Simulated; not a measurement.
# CaAu2Ge2, PBE: a self-consistent calculation at fixed positions

Program: an electronic-structure code (development build), plane waves with its own PAW datasets. The cell is strained, with displaced atoms. It was generated, and needn't be a real material.

## Input

Lengths are in Å, energies in eV and positions fractional. Keys for the starting density, mixing and convergence are left out.

```yaml
crystal:
  lattice:
    - [-0.018354, 4.458089, -0.039702]
    - [4.447773, -0.018354, -0.048649]
    - [2.270881, 2.265709, -5.095081]
  atoms:
    - { symbol: Ca, position: [0.966551, 0.019862, 0.007818] }
    - { symbol: Au, position: [0.72303, 0.206186, 0.485343] }
    - { symbol: Au, position: [0.18948, 0.810863, 0.546603] }
    - { symbol: Ge, position: [0.400182, 0.35711, 0.192125] }
    - { symbol: Ge, position: [0.617674, 0.579036, 0.737425] }
kpoints:
  mp_grid: { grid: [5, 5, 4], shift: [0.5, 0.0, 0.5] }
magnetization:
  spin_polarized: false
scf:
  occupations: { method: fermi_dirac }
  lower_state_search: "off"
hamiltonian:
  pseudopotentials: { kind: paw }
  xc: pbe
basis:
  ecutwfc: 420
```

## Result

- Free energy: -36706.7405 eV per cell, -7341.3481 eV per atom (its zero depends on the PAW datasets)
- Energy extrapolated to zero smearing: -36706.7085 eV per cell
- Valence electrons: 76
- k-points at the start of the run: 50
- Spin: not polarised

Electrons near each atom are the smooth valence density's integral over a sphere (radii in Å: Ca 1.40, Au 1.40, Ge 1.40). The spheres may overlap, only waves up to 11 Å⁻¹ are summed, and the values aren't ionic charges.

| Atom | Electrons |
|---|---|
| Ca 1 | 8.45 |
| Au 2 | 18.04 |
| Au 3 | 18.08 |
| Ge 4 | 13.21 |
| Ge 5 | 13.36 |

Long-wave Fourier components of the smooth valence density, as its integral over the cell times exp(-iG·r), in electrons:

| h k l | d, Å | Re | Im |
|---|---|---|---|
| 0 0 1 | 5.049 | -19.9 | 3.48 |
| 1 0 1 | 4.105 | -6.93 | -1.15 |
| 0 1 1 | 4.103 | -22.7 | -5.82 |
| 1 0 0 | 4.051 | -7.63 | 3.23 |
| 0 1 0 | 4.037 | -0.71 | -4.80 |
| 1 -1 0 | 3.162 | 3.71 | -10.3 |
| 1 1 1 | 3.135 | 2.15 | 4.59 |
| 0 1 2 | 2.713 | 26.4 | 1.39 |
| 1 0 2 | 2.710 | 8.72 | 4.00 |
| 1 1 2 | 2.698 | 23.8 | 1.27 |
| 1 -1 -1 | 2.683 | 22.6 | 7.64 |
| 1 -1 1 | 2.676 | 27.0 | 5.96 |
| 1 0 -1 | 2.663 | 7.98 | -3.47 |
| 0 1 -1 | 2.656 | 11.6 | -0.71 |

This state isn't known to be the ground state.
